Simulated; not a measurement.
# Y, PBE: a self-consistent calculation at fixed positions

Program: an electronic-structure code (development build), plane waves with its own PAW datasets. The system is an isolated atom, molecule or cluster in a periodic box.

## Input

Lengths are in Å, energies in eV and positions fractional. Keys for the starting density, mixing and convergence are left out.

```yaml
crystal:
  lattice:
    - [10.69602, 0.0, 0.0]
    - [0.0, 10.922752, 0.0]
    - [0.0, 0.0, 8.39202]
  atoms:
    - { symbol: "Y", position: [0.624417, 0.814571, 0.259585] }
kpoints:
  mp_grid: { grid: [1, 1, 1], shift: [0.0, 0.0, 0.0] }
magnetization:
  spin_polarized: false
scf:
  occupations: { method: fermi_dirac }
  lower_state_search: "off"
hamiltonian:
  pseudopotentials: { kind: paw }
  xc: pbe
basis:
  ecutwfc: 420
```

## Result

- Free energy: -3844.4718 eV per cell, -3844.4718 eV per atom (its zero depends on the PAW datasets)
- Energy extrapolated to zero smearing: -3844.3106 eV per cell
- Valence electrons: 11
- k-points at the start of the run: 1
- Spin: not polarised

Electrons near each atom are the smooth valence density's integral over a sphere (radii in Å: Y 1.40). The spheres may overlap, only waves up to 11 Å⁻¹ are summed, and the values aren't ionic charges.

| Atom | Electrons |
|---|---|
| Y 1 | 8.68 |

Long-wave Fourier components of the smooth valence density, as its integral over the cell times exp(-iG·r), in electrons:

| h k l | d, Å | Re | Im |
|---|---|---|---|
| 0 1 0 | 10.923 | 3.99 | 9.29 |
| 1 0 0 | 10.696 | -7.15 | 7.10 |
| 0 0 1 | 8.392 | -0.57 | -9.53 |
| 1 1 0 | 7.642 | -8.67 | -3.49 |
| 1 -1 0 | 7.642 | 3.43 | 8.69 |
| 0 1 1 | 6.655 | 7.94 | -4.00 |
| 0 1 -1 | 6.655 | -8.37 | 3.01 |
| 1 0 1 | 6.602 | 6.61 | 5.90 |
| 1 0 -1 | 6.602 | -5.85 | -6.65 |
| 1 1 1 | 5.650 | -2.64 | 7.88 |
| 1 1 -1 | 5.650 | 3.56 | -7.50 |
| 1 -1 1 | 5.650 | 7.53 | -3.51 |
| 1 -1 -1 | 5.650 | -7.89 | 2.58 |
| 0 2 0 | 5.461 | -5.65 | 5.95 |

This state isn't known to be the ground state.
